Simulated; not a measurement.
# KYS2, revPBE: a self-consistent calculation at fixed positions

Program: an electronic-structure code (development build), plane waves with its own PAW datasets. The cell is a known structure type with other elements put in, at an estimated volume. It was generated, and needn't be a real material.

## Input

Lengths are in Å, energies in eV and positions fractional. Keys for the starting density, mixing and convergence are left out.

```yaml
crystal:
  lattice:
    - [2.040239, 3.533796, 0.0]
    - [-2.040239, 3.533796, 0.0]
    - [-2.040239, 1.177929, 7.385317]
  atoms:
    - { symbol: K, position: [0.0, 0.0, 0.0] }
    - { symbol: "Y", position: [0.5, 0.0, 0.5] }
    - { symbol: S, position: [0.2345, 0.531, 0.7035] }
    - { symbol: S, position: [0.7655, 0.469, 0.2965] }
kpoints:
  mp_grid: { grid: [5, 5, 3], shift: [0.0, 0.0, 0.0] }
magnetization:
  spin_polarized: false
scf:
  occupations: { method: fermi_dirac }
  lower_state_search: "off"
hamiltonian:
  pseudopotentials: { kind: paw }
  xc: revpbe
basis:
  ecutwfc: 420
```

## Result

- Free energy: -7211.0741 eV per cell, -1802.7685 eV per atom (its zero depends on the PAW datasets)
- Energy extrapolated to zero smearing: -7211.0741 eV per cell
- Valence electrons: 32
- k-points at the start of the run: 24
- Spin: not polarised

Electrons near each atom are the smooth valence density's integral over a sphere (radii in Å: K 1.40, Y 1.40, S 1.32). The spheres may overlap, only waves up to 11 Å⁻¹ are summed, and the values aren't ionic charges.

| Atom | Electrons |
|---|---|
| K 1 | 7.85 |
| Y 2 | 8.77 |
| S 3 | 5.39 |
| S 4 | 5.39 |

Long-wave Fourier components of the smooth valence density, as its integral over the cell times exp(-iG·r), in electrons:

| h k l | d, Å | Re | Im |
|---|---|---|---|
| 0 0 1 | 7.385 | -4.56 | 0.00 |
| 0 0 2 | 3.693 | 6.24 | 0.00 |
| 0 1 1 | 3.490 | 0.35 | 0.00 |
| 1 1 0 | 3.490 | 0.35 | 0.00 |
| 1 0 0 | 3.490 | 0.35 | 0.00 |
| 0 1 0 | 3.367 | 5.08 | 0.00 |
| 1 0 -1 | 3.367 | 5.08 | 0.00 |
| 1 1 1 | 3.367 | 5.08 | 0.00 |
| 0 1 2 | 2.979 | 15.2 | 0.00 |
| 1 0 1 | 2.979 | 15.2 | 0.00 |
| 1 1 -1 | 2.979 | 15.2 | 0.00 |
| 0 1 -1 | 2.763 | 2.09 | 0.00 |
| 1 0 -2 | 2.763 | 2.09 | 0.00 |
| 1 1 2 | 2.763 | 2.09 | 0.00 |

This state isn't known to be the ground state.
